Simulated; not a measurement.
# Zr2Se, a composed functional: a self-consistent calculation at fixed positions

Program: an electronic-structure code (development build), plane waves with its own PAW datasets. The cell is a known structure type with other elements put in, then strained and with its atoms displaced. It was generated, and needn't be a real material.

## Input

Lengths are in Å, energies in eV and positions fractional. Keys for the starting density, mixing and convergence are left out.

```yaml
crystal:
  lattice:
    - [0.062473, 3.548976, 0.005714]
    - [3.608669, 0.062473, -0.017039]
    - [1.865514, 1.795684, -5.772952]
  atoms:
    - { symbol: Zr, position: [0.350157, 0.357589, 0.309574] }
    - { symbol: Zr, position: [0.66251, 0.674513, 0.674565] }
    - { symbol: Se, position: [0.006829, 0.012872, 0.994333] }
kpoints:
  mp_grid: { grid: [3, 3, 2], shift: [0, 0, 0] }
magnetization:
  spin_polarized: false
scf:
  occupations: { method: cold, width: 0.0215 }
hamiltonian:
  pseudopotentials: { kind: paw }
  xc:
    exchange: pbe
    correlation: pbe
    exx: [{ coeff: 0.161, omega: 0.862 }, { coeff: 0.126 }]
basis:
  ecutwfc: 420
```

## Result

The hybrid ran on the mesh above. Its free energy and density were then corrected to a 5×5×3 mesh, by adding the change that a PBE run showed between the two meshes.

- Free energy: -13841.4548 eV per cell, -4613.8183 eV per atom (its zero depends on the PAW datasets)
- Valence electrons: 40
- k-points at the start of the run: 10
- Spin: not polarised

Electrons near each atom are the smooth valence density's integral over a sphere (radii in Å: Zr 1.40, Se 1.40). The spheres may overlap, only waves up to 11 Å⁻¹ are summed, and the values aren't ionic charges.

| Atom | Electrons |
|---|---|
| Zr 1 | 9.80 |
| Zr 2 | 9.79 |
| Se 3 | 14.99 |

Long-wave Fourier components of the smooth valence density, as its integral over the cell times exp(-iG·r), in electrons:

| h k l | d, Å | Re | Im |
|---|---|---|---|
| 0 0 1 | 5.767 | 6.17 | 0.10 |
| 0 1 1 | 3.452 | 4.54 | -0.16 |
| 0 1 0 | 3.433 | 4.52 | -0.22 |
| 1 0 0 | 3.394 | 4.34 | -0.21 |
| 1 0 1 | 3.387 | 4.72 | -0.15 |
| 0 0 2 | 2.884 | 3.55 | 0.05 |
| 0 1 2 | 2.644 | 19.8 | -0.11 |
| 0 1 -1 | 2.618 | 19.3 | -2.60 |
| 1 0 -1 | 2.612 | 19.4 | -1.63 |
| 1 0 2 | 2.603 | 19.4 | 0.85 |
| 1 1 1 | 2.575 | 19.2 | -1.72 |
| 1 -1 0 | 2.486 | 18.5 | 0.91 |
| 1 1 2 | 2.355 | 5.57 | -0.33 |
| 1 1 0 | 2.347 | 5.81 | -0.67 |

This state isn't known to be the ground state.
